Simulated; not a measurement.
# RbAlI3Br, PBE: a self-consistent calculation at fixed positions

Program: an electronic-structure code (development build), plane waves with its own PAW datasets. The cell is a crystal's, with a point defect. It was generated, and needn't be a real material.

## Input

Lengths are in Å, energies in eV and positions fractional. Keys for the starting density, mixing and convergence are left out.

```yaml
crystal:
  lattice:
    - [4.834974, 0.116229, 0.090942]
    - [0.116229, 4.667453, -0.125318]
    - [0.15675, -0.216002, 8.347736]
  atoms:
    - { symbol: Rb, position: [0.443639, 0.578723, 0.487759] }
    - { symbol: Al, position: [0.945941, 0.978665, 0.99063] }
    - { symbol: I, position: [0.487871, 0.017647, 0.97665] }
    - { symbol: I, position: [0.986092, 0.507513, 0.010563] }
    - { symbol: I, position: [0.992354, 0.992419, 0.292642] }
    - { symbol: Br, position: [0.006915, 0.039651, 0.710961] }
kpoints:
  mp_grid: { grid: [4, 4, 2], shift: [0.0, 0.5, 0.0] }
magnetization:
  spin_polarized: false
scf:
  occupations: { method: fermi_dirac }
  lower_state_search: "off"
hamiltonian:
  pseudopotentials: { kind: paw }
  xc: pbe
basis:
  ecutwfc: 420
```

## Result

- Free energy: -29127.2501 eV per cell, -4854.5417 eV per atom (its zero depends on the PAW datasets)
- Energy extrapolated to zero smearing: -29127.2415 eV per cell
- Valence electrons: 70
- k-points at the start of the run: 16
- Spin: not polarised

Electrons near each atom are the smooth valence density's integral over a sphere (radii in Å: Rb 1.40, Al 1.40, I 1.40, Br 1.40). The spheres may overlap, only waves up to 11 Å⁻¹ are summed, and the values aren't ionic charges.

| Atom | Electrons |
|---|---|
| Rb 1 | 7.45 |
| Al 2 | 3.25 |
| I 3 | 15.45 |
| I 4 | 15.50 |
| I 5 | 15.24 |
| Br 6 | 6.20 |

Long-wave Fourier components of the smooth valence density, as its integral over the cell times exp(-iG·r), in electrons:

| h k l | d, Å | Re | Im |
|---|---|---|---|
| 0 0 1 | 8.334 | 20.1 | -8.30 |
| 1 0 0 | 4.828 | 14.2 | -1.06 |
| 0 1 0 | 4.658 | 14.1 | 1.75 |
| 1 0 1 | 4.251 | 2.94 | -7.71 |
| 0 0 2 | 4.167 | 16.7 | 7.43 |
| 0 1 -1 | 4.163 | -0.52 | 1.68 |
| 1 0 -1 | 4.108 | 1.19 | 12.5 |
| 0 1 1 | 3.976 | 3.46 | -7.98 |
| 1 1 0 | 3.440 | -2.48 | -0.24 |
| 1 -1 0 | 3.271 | -3.74 | 0.80 |
| 1 0 2 | 3.218 | -15.2 | -2.62 |
| 1 1 -1 | 3.193 | -30.4 | 9.30 |
| 0 1 -2 | 3.193 | -15.2 | -6.03 |
| 1 1 1 | 3.167 | -26.8 | -7.52 |

This state isn't known to be the ground state.
